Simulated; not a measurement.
# YV2O8K3, r2SCAN: a self-consistent calculation at fixed positions

Program: an electronic-structure code (development build), plane waves with its own PAW datasets. The cell is strained, with displaced atoms. It was generated, and needn't be a real material.

## Input

Lengths are in Å, energies in eV and positions fractional. Keys for the starting density, mixing and convergence are left out.

```yaml
crystal:
  lattice:
    - [6.172907, 0.002951, -0.106618]
    - [-3.083898, 5.245642, -0.196913]
    - [-0.138131, -0.374332, 7.852728]
  atoms:
    - { symbol: "Y", position: [0.990677, 0.006983, 0.504778] }
    - { symbol: V, position: [0.679032, 0.347192, 0.754705] }
    - { symbol: V, position: [0.345001, 0.668408, 0.250437] }
    - { symbol: O, position: [0.663821, 0.365556, 0.965446] }
    - { symbol: O, position: [0.324867, 0.643798, 0.03061] }
    - { symbol: O, position: [0.328309, 0.188446, 0.686375] }
    - { symbol: O, position: [0.838882, 0.172111, 0.658686] }
    - { symbol: O, position: [0.8212, 0.653705, 0.652476] }
    - { symbol: O, position: [0.178349, 0.354831, 0.336807] }
    - { symbol: O, position: [0.159622, 0.829141, 0.346744] }
    - { symbol: O, position: [0.676627, 0.849105, 0.329775] }
    - { symbol: K, position: [0.667301, 0.32364, 0.29474] }
    - { symbol: K, position: [0.336888, 0.677433, 0.717543] }
    - { symbol: K, position: [0.00956, 0.9859, 0.00982] }
kpoints:
  mp_grid: { grid: [4, 4, 3], shift: [0.0, 0.0, 0.5] }
magnetization:
  spin_polarized: false
scf:
  occupations: { method: fermi_dirac }
  lower_state_search: "off"
hamiltonian:
  pseudopotentials: { kind: paw }
  xc: r2scan
basis:
  ecutwfc: 500
```

## Result

- Free energy: -18885.1786 eV per cell, -1348.9413 eV per atom (its zero depends on the PAW datasets)
- Energy extrapolated to zero smearing: -18885.1786 eV per cell
- Valence electrons: 112
- k-points at the start of the run: 26
- Spin: not polarised

Electrons near each atom are the smooth valence density's integral over a sphere (radii in Å: Y 1.40, V 1.40, O 0.95, K 1.40). The spheres may overlap, only waves up to 11 Å⁻¹ are summed, and the values aren't ionic charges.

| Atom | Electrons |
|---|---|
| Y 1 | 9.21 |
| V 2 | 13.49 |
| V 3 | 13.41 |
| O 4 | 5.69 |
| O 5 | 5.65 |
| O 6 | 5.64 |
| O 7 | 5.69 |
| O 8 | 5.64 |
| O 9 | 5.64 |
| O 10 | 5.61 |
| O 11 | 5.72 |
| K 12 | 7.83 |
| K 13 | 7.84 |
| K 14 | 7.78 |

Long-wave Fourier components of the smooth valence density, as its integral over the cell times exp(-iG·r), in electrons:

| h k l | d, Å | Re | Im |
|---|---|---|---|
| 0 0 1 | 7.822 | -11.7 | 0.24 |
| 1 -1 0 | 5.318 | -0.71 | 0.58 |
| 1 0 0 | 5.311 | -2.31 | 0.80 |
| 0 1 0 | 5.229 | -5.62 | 0.59 |
| 1 0 -1 | 4.563 | 7.38 | -2.29 |
| 0 1 -1 | 4.552 | -24.6 | 2.42 |
| 1 -1 1 | 4.436 | 11.8 | -1.61 |
| 1 -1 -1 | 4.361 | -22.4 | -2.59 |
| 1 0 1 | 4.242 | -23.1 | -1.38 |
| 0 1 1 | 4.168 | 8.25 | -1.04 |
| 0 0 2 | 3.911 | -22.0 | 1.01 |
| 0 1 -2 | 3.286 | 15.9 | 2.11 |
| 1 0 -2 | 3.274 | 18.7 | 2.31 |
| 1 -1 2 | 3.179 | 19.2 | -3.55 |

This state isn't known to be the ground state.
